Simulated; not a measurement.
# Cl8Pd4, r2SCAN: a self-consistent calculation at fixed positions

Program: an electronic-structure code (development build), plane waves with its own PAW datasets. The cell is a known structure type with other elements put in, at an estimated volume. It was generated, and needn't be a real material.

## Input

Lengths are in Å, energies in eV and positions fractional. Keys for the starting density, mixing and convergence are left out.

```yaml
crystal:
  lattice:
    - [7.331952, 0.0, 0.0]
    - [0.0, 8.662297, 0.0]
    - [0.0, 0.0, 4.167913]
  atoms:
    - { symbol: Cl, position: [0.022, 0.845, 0.25] }
    - { symbol: Cl, position: [0.978, 0.155, 0.75] }
    - { symbol: Cl, position: [0.522, 0.655, 0.25] }
    - { symbol: Cl, position: [0.478, 0.345, 0.75] }
    - { symbol: Cl, position: [0.644, 0.075, 0.25] }
    - { symbol: Cl, position: [0.356, 0.925, 0.75] }
    - { symbol: Cl, position: [0.144, 0.425, 0.25] }
    - { symbol: Cl, position: [0.856, 0.575, 0.75] }
    - { symbol: Pd, position: [0.231, 0.074, 0.25] }
    - { symbol: Pd, position: [0.769, 0.926, 0.75] }
    - { symbol: Pd, position: [0.731, 0.426, 0.25] }
    - { symbol: Pd, position: [0.269, 0.574, 0.75] }
kpoints:
  mp_grid: { grid: [3, 2, 4], shift: [0.5, 0.5, 0.0] }
magnetization:
  spin_polarized: false
scf:
  occupations: { method: fermi_dirac }
  lower_state_search: "off"
hamiltonian:
  pseudopotentials: { kind: paw }
  xc: r2scan
basis:
  ecutwfc: 500
```

## Result

- Free energy: -36612.3288 eV per cell, -3051.0274 eV per atom (its zero depends on the PAW datasets)
- Energy extrapolated to zero smearing: -36612.0150 eV per cell
- Valence electrons: 128
- k-points at the start of the run: 6
- Spin: not polarised

Electrons near each atom are the smooth valence density's integral over a sphere (radii in Å: Cl 1.28, Pd 1.40). The spheres may overlap, only waves up to 11 Å⁻¹ are summed, and the values aren't ionic charges.

| Atom | Electrons |
|---|---|
| Cl 1 | 6.10 |
| Cl 2 | 6.10 |
| Cl 3 | 6.10 |
| Cl 4 | 6.10 |
| Cl 5 | 6.11 |
| Cl 6 | 6.11 |
| Cl 7 | 6.11 |
| Cl 8 | 6.11 |
| Pd 9 | 16.80 |
| Pd 10 | 16.80 |
| Pd 11 | 16.80 |
| Pd 12 | 16.80 |

Long-wave Fourier components of the smooth valence density, as the integral over the cell of the density times exp(-iG·r), in electrons:

| h k l | d, Å | Re | Im |
|---|---|---|---|
| 1 1 0 | 5.596 | 6.81 | 0.00 |
| 1 -1 0 | 5.596 | 6.81 | 0.00 |
| 0 2 0 | 4.331 | 38.7 | 0.00 |
| 0 1 1 | 3.756 | -17.2 | 0.00 |
| 0 1 -1 | 3.756 | 17.2 | 0.00 |
| 1 2 0 | 3.729 | -28.7 | 0.00 |
| 1 -2 0 | 3.729 | 28.7 | 0.00 |
| 2 0 0 | 3.666 | -38.4 | 0.00 |
| 2 1 0 | 3.376 | -8.71 | 0.00 |
| 2 -1 0 | 3.376 | 8.71 | 0.00 |
| 1 1 1 | 3.343 | -34.4 | 0.00 |
| 1 1 -1 | 3.343 | 34.4 | 0.00 |
| 1 -1 1 | 3.343 | -34.4 | 0.00 |
| 1 -1 -1 | 3.343 | 34.4 | 0.00 |

This state isn't known to be the ground state.
